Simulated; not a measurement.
# O2CaNa, r2SCAN: a self-consistent calculation at fixed positions

Program: an electronic-structure code (development build), plane waves with its own PAW datasets. The system is an isolated atom, molecule or cluster in a periodic box.

## Input

Lengths are in Å, energies in eV and positions fractional. Keys for the starting density, mixing and convergence are left out.

```yaml
crystal:
  lattice:
    - [14.923557, 0.0, 0.0]
    - [0.0, 10.581411, 0.0]
    - [0.0, 0.0, 11.441033]
  atoms:
    - { symbol: O, position: [0.469198505, 0.545283319, 0.425590685], spin: 0.25 }
    - { symbol: Ca, position: [0.538377152, 0.454716681, 0.574409315], spin: 0.25 }
    - { symbol: O, position: [0.675426998, 0.540308443, 0.523927018], spin: 0.25 }
    - { symbol: Na, position: [0.324573002, 0.461326291, 0.487642234], spin: 0.25 }
kpoints:
  mp_grid: { grid: [1, 1, 1], shift: [0.0, 0.0, 0.0] }
magnetization:
  spin_polarized: true
scf:
  occupations: { method: fermi_dirac }
hamiltonian:
  pseudopotentials: { kind: paw }
  xc: r2scan
basis:
  ecutwfc: 500
```

## Result

- Free energy: -4442.3913 eV per cell, -1110.5978 eV per atom (its zero depends on the PAW datasets)
- Energy extrapolated to zero smearing: -4442.3878 eV per cell
- Valence electrons: 31
- k-points at the start of the run: 1
- Spin: collinear
- Total spin moment of the cell: about 1.0 μB

Electrons near each atom are the smooth valence density's integral over a sphere (radii in Å: O 0.95, Ca 1.40, Na 1.40). The spheres may overlap, only waves up to 11 Å⁻¹ are summed, and the values aren't ionic charges. The spin moments are the program's own, from other spheres that don't overlap.

| Atom | Electrons | Spin moment, μB |
|---|---|---|
| O 1 | 5.43 | 0.37 |
| Ca 2 | 8.50 | -0.03 |
| O 3 | 5.33 | 0.91 |
| Na 4 | 8.16 | -0.02 |

Long-wave Fourier components of the smooth valence density, as its integral over the cell times exp(-iG·r), in electrons:

| h k l | d, Å | Re | Im |
|---|---|---|---|
| 1 0 0 | 14.924 | -22.0 | -0.88 |
| 0 0 1 | 11.441 | -28.4 | 1.25 |
| 0 1 0 | 10.581 | -28.9 | -0.95 |
| 1 0 1 | 9.080 | 16.9 | 0.07 |
| 1 0 -1 | 9.080 | 22.5 | 2.00 |
| 1 1 0 | 8.632 | 18.1 | 1.64 |
| 1 -1 0 | 8.632 | 22.6 | 0.22 |
| 0 1 1 | 7.768 | 27.9 | -0.24 |
| 0 1 -1 | 7.768 | 25.0 | 2.00 |
| 2 0 0 | 7.462 | 4.90 | 0.38 |
| 1 1 1 | 6.891 | -15.0 | -0.87 |
| 1 1 -1 | 6.891 | -17.1 | -2.55 |
| 1 -1 1 | 6.891 | -16.4 | 0.46 |
| 1 -1 -1 | 6.891 | -24.8 | -1.35 |

This state isn't known to be the ground state.
